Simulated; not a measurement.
# Ce2Cu2Tb6, a composed functional: a self-consistent calculation at fixed positions

Program: an electronic-structure code (development build), plane waves with its own PAW datasets. The cell is disordered. It was generated, and needn't be a real material.

## Input

Lengths are in Å, energies in eV and positions fractional. Keys for the starting density, mixing and convergence are left out.

```yaml
crystal:
  lattice:
    - [6.857176, 0.75363, 0.894592]
    - [0.428976, 6.503641, -0.333861]
    - [-0.187784, 0.136071, 6.116999]
  atoms:
    - { symbol: Ce, position: [0.184017, 0.058499, 0.585273] }
    - { symbol: Ce, position: [0.400419, 0.36714, 0.845966] }
    - { symbol: Cu, position: [0.798677, 0.209083, 0.760506] }
    - { symbol: Cu, position: [0.848298, 0.930875, 0.448956] }
    - { symbol: Tb, position: [0.964714, 0.883741, 0.001999] }
    - { symbol: Tb, position: [0.574717, 0.882649, 0.79201] }
    - { symbol: Tb, position: [0.540297, 0.124548, 0.247991] }
    - { symbol: Tb, position: [0.081176, 0.581409, 0.573775] }
    - { symbol: Tb, position: [0.353462, 0.727932, 0.20135] }
    - { symbol: Tb, position: [0.682317, 0.502018, 0.454935] }
kpoints:
  mp_grid: { grid: [3, 3, 3], shift: [0.0, 0.0, 0.5] }
magnetization:
  spin_polarized: false
scf:
  occupations: { method: fermi_dirac }
  lower_state_search: standard
hamiltonian:
  pseudopotentials: { kind: paw }
  xc: { exchange: r2scan, correlation: pbesol }
basis:
  ecutwfc: 500
```

## Result

- Free energy: -86242.7386 eV per cell, -8624.2739 eV per atom (its zero depends on the PAW datasets)
- Energy extrapolated to zero smearing: -86242.2708 eV per cell
- Valence electrons: 176
- k-points at the start of the run: 14
- Spin: not polarised

Electrons near each atom are the smooth valence density's integral over a sphere (radii in Å: Ce 1.40, Cu 1.40, Tb 1.40). The spheres may overlap, only waves up to 11 Å⁻¹ are summed, and the values aren't ionic charges.

| Atom | Electrons |
|---|---|
| Ce 1 | 9.57 |
| Ce 2 | 9.55 |
| Cu 3 | 18.65 |
| Cu 4 | 18.72 |
| Tb 5 | 16.92 |
| Tb 6 | 17.03 |
| Tb 7 | 16.99 |
| Tb 8 | 16.98 |
| Tb 9 | 17.06 |
| Tb 10 | 16.94 |

Long-wave Fourier components of the smooth valence density, as its integral over the cell times exp(-iG·r), in electrons:

| h k l | d, Å | Re | Im |
|---|---|---|---|
| 1 0 0 | 6.820 | -5.65 | 26.3 |
| 0 1 0 | 6.428 | 26.3 | 15.3 |
| 0 0 1 | 6.083 | -23.0 | 10.8 |
| 1 1 0 | 5.134 | 19.4 | 29.4 |
| 1 0 1 | 4.803 | -24.3 | 2.69 |
| 0 1 -1 | 4.530 | 0.53 | 2.25 |
| 1 -1 0 | 4.325 | -11.0 | 6.79 |
| 1 0 -1 | 4.315 | -0.78 | -28.9 |
| 0 1 1 | 4.315 | 30.7 | 0.34 |
| 1 1 1 | 4.007 | 11.7 | -1.91 |
| 1 1 -1 | 3.845 | 3.38 | 9.81 |
| 1 -1 1 | 3.705 | -16.3 | 4.79 |
| 2 0 0 | 3.410 | 5.13 | 5.60 |
| 1 -1 -1 | 3.368 | 14.4 | 9.75 |

This state isn't known to be the ground state.
